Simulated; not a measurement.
# BaGd2CoO5, a composed functional: a self-consistent calculation at fixed positions

Program: an electronic-structure code (development build), plane waves with its own PAW datasets. The cell is a known structure type with other elements put in, at an estimated volume. It was generated, and needn't be a real material.

## Input

Lengths are in Å, energies in eV and positions fractional. Keys for the starting density, mixing and convergence are left out.

```yaml
crystal:
  lattice:
    - [0.0, 5.92381642, 0.0]
    - [3.84824506, 0.0, 0.0]
    - [1.92412202, 2.96190821, -5.83436962]
  atoms:
    - { symbol: Ba, position: [0.0, 0.0, 0.0] }
    - { symbol: Gd, position: [0.7027, 0.2027, 0.5946] }
    - { symbol: Gd, position: [0.2973, 0.7973, 0.4054] }
    - { symbol: Co, position: [0.5, 0.5, 0.0] }
    - { symbol: O, position: [0.106, 0.351, 0.298] }
    - { symbol: O, position: [0.596, 0.351, 0.298] }
    - { symbol: O, position: [0.894, 0.649, 0.702] }
    - { symbol: O, position: [0.404, 0.649, 0.702] }
    - { symbol: O, position: [0.5, 0.0, 0.0] }
kpoints:
  mp_grid: { grid: [4, 5, 3], shift: [0.5, 0.5, 0.0] }
magnetization:
  spin_polarized: false
scf:
  occupations: { method: fermi_dirac }
  lower_state_search: "off"
hamiltonian:
  pseudopotentials: { kind: paw }
  xc: { exchange: { slater: 0.52, pbe: 0.48 }, correlation: lyp }
basis:
  ecutwfc: 420
```

## Result

- Free energy: -32045.2619 eV per cell, -3560.5847 eV per atom (its zero depends on the PAW datasets)
- Energy extrapolated to zero smearing: -32044.4023 eV per cell
- Valence electrons: 93
- k-points at the start of the run: 30
- Spin: not polarised

Electrons near each atom are the smooth valence density's integral over a sphere (radii in Å: Ba 1.40, Gd 1.40, Co 1.39, O 0.95). The spheres may overlap, only waves up to 11 Å⁻¹ are summed, and the values aren't ionic charges.

| Atom | Electrons |
|---|---|
| Ba 1 | 7.32 |
| Gd 2 | 15.92 |
| Gd 3 | 15.92 |
| Co 4 | 16.81 |
| O 5 | 5.57 |
| O 6 | 5.57 |
| O 7 | 5.57 |
| O 8 | 5.57 |
| O 9 | 5.69 |

Long-wave Fourier components of the smooth valence density, as its integral over the cell times exp(-iG·r), in electrons:

| h k l | d, Å | Re | Im |
|---|---|---|---|
| 0 0 1 | 5.834 | -3.52 | 0.00 |
| 1 0 0 | 5.282 | -23.0 | 0.00 |
| 1 0 1 | 5.282 | -23.0 | 0.00 |
| 0 1 1 | 3.655 | -8.80 | 0.00 |
| 0 1 0 | 3.655 | -8.80 | 0.00 |
| 1 0 2 | 3.251 | 4.30 | 0.00 |
| 1 0 -1 | 3.251 | 4.29 | 0.00 |
| 1 1 1 | 3.227 | -9.71 | 0.00 |
| 1 -1 0 | 3.227 | -9.71 | 0.00 |
| 2 0 1 | 2.962 | 23.1 | 0.00 |
| 0 0 2 | 2.917 | 13.1 | 0.00 |
| 1 1 0 | 2.824 | 27.3 | 0.00 |
| 1 1 2 | 2.824 | 27.3 | 0.00 |
| 1 -1 1 | 2.824 | 27.3 | 0.00 |

This state isn't known to be the ground state.
